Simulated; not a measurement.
# Tm2O10B4, a composed functional: a self-consistent calculation at fixed positions

Program: an electronic-structure code (development build), plane waves with its own PAW datasets. The cell is a known structure type with other elements put in, then strained and with its atoms displaced. It was generated, and needn't be a real material.

## Input

Lengths are in Å, energies in eV and positions fractional. Keys for the starting density, mixing and convergence are left out.

```yaml
crystal:
  lattice:
    - [4.129954, 0.027533, 0.029222]
    - [0.044491, 6.504947, -0.018973]
    - [-1.683386, -0.028255, 5.848152]
  atoms:
    - { symbol: Tm, position: [0.142896, 0.250492, 0.403543] }
    - { symbol: Tm, position: [0.836917, 0.750091, 0.590902] }
    - { symbol: O, position: [0.066327, 0.246933, 0.992295] }
    - { symbol: O, position: [0.929855, 0.745491, 0.012728] }
    - { symbol: O, position: [0.59689, 0.249563, 0.219482] }
    - { symbol: O, position: [0.391689, 0.744277, 0.78167] }
    - { symbol: O, position: [0.829592, 0.085872, 0.64581] }
    - { symbol: O, position: [0.161068, 0.577088, 0.355344] }
    - { symbol: O, position: [0.148283, 0.921009, 0.351762] }
    - { symbol: O, position: [0.836897, 0.42166, 0.637701] }
    - { symbol: O, position: [0.500429, 0.243067, 0.804796] }
    - { symbol: O, position: [0.517737, 0.745931, 0.196612] }
    - { symbol: B, position: [0.80624, 0.246804, 0.770914] }
    - { symbol: B, position: [0.184095, 0.749845, 0.217461] }
    - { symbol: B, position: [0.406199, 0.251832, 0.002038] }
    - { symbol: B, position: [0.599514, 0.749321, 0.986178] }
kpoints:
  mp_grid: { grid: [5, 3, 3], shift: [0.0, 0.5, 0.0] }
magnetization:
  spin_polarized: false
scf:
  occupations: { method: fermi_dirac }
  lower_state_search: standard
hamiltonian:
  pseudopotentials: { kind: paw }
  xc: { exchange: r2scan, correlation: pbe }
basis:
  ecutwfc: 500
```

## Result

- Free energy: -32166.6024 eV per cell, -2010.4126 eV per atom (its zero depends on the PAW datasets)
- Energy extrapolated to zero smearing: -32166.2154 eV per cell
- Valence electrons: 118
- k-points at the start of the run: 23
- Spin: not polarised

Electrons near each atom are the smooth valence density's integral over a sphere (radii in Å: Tm 1.40, O 0.95, B 1.15). The spheres may overlap, only waves up to 11 Å⁻¹ are summed, and the values aren't ionic charges.

| Atom | Electrons |
|---|---|
| Tm 1 | 20.82 |
| Tm 2 | 20.77 |
| O 3 | 6.02 |
| O 4 | 6.14 |
| O 5 | 5.92 |
| O 6 | 5.96 |
| O 7 | 5.95 |
| O 8 | 5.84 |
| O 9 | 5.86 |
| O 10 | 5.84 |
| O 11 | 6.17 |
| O 12 | 6.06 |
| B 13 | 6.44 |
| B 14 | 5.93 |
| B 15 | 5.48 |
| B 16 | 5.72 |

Long-wave Fourier components of the smooth valence density, as its integral over the cell times exp(-iG·r), in electrons:

| h k l | d, Å | Re | Im |
|---|---|---|---|
| 0 1 0 | 6.504 | -0.35 | -0.26 |
| 0 0 1 | 5.860 | -25.1 | -0.81 |
| 0 1 -1 | 4.367 | 9.26 | -0.23 |
| 0 1 1 | 4.341 | -8.60 | 0.26 |
| 1 0 0 | 3.977 | 20.8 | 2.22 |
| 1 0 -1 | 3.801 | 4.14 | 0.39 |
| 1 1 0 | 3.410 | -17.0 | -0.96 |
| 1 -1 0 | 3.376 | 17.1 | 1.56 |
| 1 1 -1 | 3.303 | 20.0 | 0.76 |
| 1 -1 -1 | 3.261 | -19.5 | -0.15 |
| 0 2 0 | 3.252 | -55.9 | -1.58 |
| 1 0 1 | 2.942 | -40.3 | -3.18 |
| 0 0 2 | 2.930 | 1.09 | 0.14 |
| 0 2 -1 | 2.851 | 2.50 | -0.85 |

This state isn't known to be the ground state.
